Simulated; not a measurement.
# LuO6NiBa2, a composed functional +U: a self-consistent calculation at fixed positions

Program: an electronic-structure code (development build), plane waves with its own PAW datasets. The cell is a known structure type with other elements put in, then strained and with its atoms displaced. It was generated, and needn't be a real material.

## Input

Lengths are in Å, energies in eV and positions fractional. Keys for the starting density, mixing and convergence are left out.

```yaml
crystal:
  lattice:
    - [-0.006701, 4.117376, 4.192424]
    - [4.148765, -0.015721, 4.201444]
    - [4.115198, 4.092829, 0.017847]
  atoms:
    - { symbol: Lu, position: [0.009872, 0.988954, 0.993212] }
    - { symbol: O, position: [0.720429, 0.273817, 0.276563] }
    - { symbol: O, position: [0.268324, 0.72046, 0.244158] }
    - { symbol: O, position: [0.233038, 0.726445, 0.747365] }
    - { symbol: O, position: [0.72835, 0.269475, 0.745752] }
    - { symbol: O, position: [0.274567, 0.23558, 0.74444] }
    - { symbol: O, position: [0.754457, 0.75493, 0.253215] }
    - { symbol: Ni, position: [0.491657, 0.498725, 0.514167] }
    - { symbol: Ba, position: [0.241688, 0.269542, 0.24505] }
    - { symbol: Ba, position: [0.738426, 0.791051, 0.736328] }
kpoints:
  mp_grid: { grid: [4, 4, 4], shift: [0.0, 0.0, 0.0] }
magnetization:
  spin_polarized: false
scf:
  occupations: { method: tetrahedron }
  lower_state_search: "off"
hamiltonian:
  pseudopotentials: { kind: paw }
  xc: { exchange: r2scan, correlation: pbesol }
  hubbard: { projectors: atomic, sites: [{ species: Ni, l: d, u_eff: 3.03 }] }
basis:
  ecutwfc: 500
```

## Result

- Free energy: -35980.6388 eV per cell, -3598.0639 eV per atom (its zero depends on the PAW datasets)
- Valence electrons: 99
- k-points at the start of the run: 36
- Spin: not polarised

Electrons near each atom are the smooth valence density's integral over a sphere (radii in Å: Lu 1.40, O 0.95, Ni 1.38, Ba 1.40). The spheres may overlap, only waves up to 11 Å⁻¹ are summed, and the values aren't ionic charges.

| Atom | Electrons |
|---|---|
| Lu 1 | 23.37 |
| O 2 | 5.60 |
| O 3 | 5.65 |
| O 4 | 5.69 |
| O 5 | 5.65 |
| O 6 | 5.64 |
| O 7 | 5.64 |
| Ni 8 | 18.05 |
| Ba 9 | 7.36 |
| Ba 10 | 7.39 |

Eigenvalues of the Hubbard occupation matrices (for one spin):

- Ni 8 3d: 0.61 0.62 1.00 1.00 1.00

Long-wave Fourier components of the smooth valence density, as its integral over the cell times exp(-iG·r), in electrons:

| h k l | d, Å | Re | Im |
|---|---|---|---|
| 0 1 0 | 4.809 | 3.43 | 1.19 |
| 1 0 0 | 4.795 | 2.66 | -2.15 |
| 1 1 1 | 4.784 | 3.36 | 1.40 |
| 0 0 1 | 4.757 | 3.74 | 2.35 |
| 1 1 0 | 4.188 | 34.6 | 5.09 |
| 0 1 1 | 4.135 | 34.7 | 4.27 |
| 1 0 1 | 4.113 | 34.7 | -2.82 |
| 1 2 1 | 2.952 | 27.9 | 0.62 |
| 2 1 1 | 2.938 | 27.6 | 2.51 |
| 1 0 -1 | 2.933 | 27.8 | -1.15 |
| 0 1 -1 | 2.931 | 27.5 | 0.60 |
| 1 -1 0 | 2.930 | 27.8 | -2.19 |
| 1 1 2 | 2.902 | 27.8 | -1.37 |
| 1 2 0 | 2.523 | -1.31 | 0.18 |

This state isn't known to be the ground state.
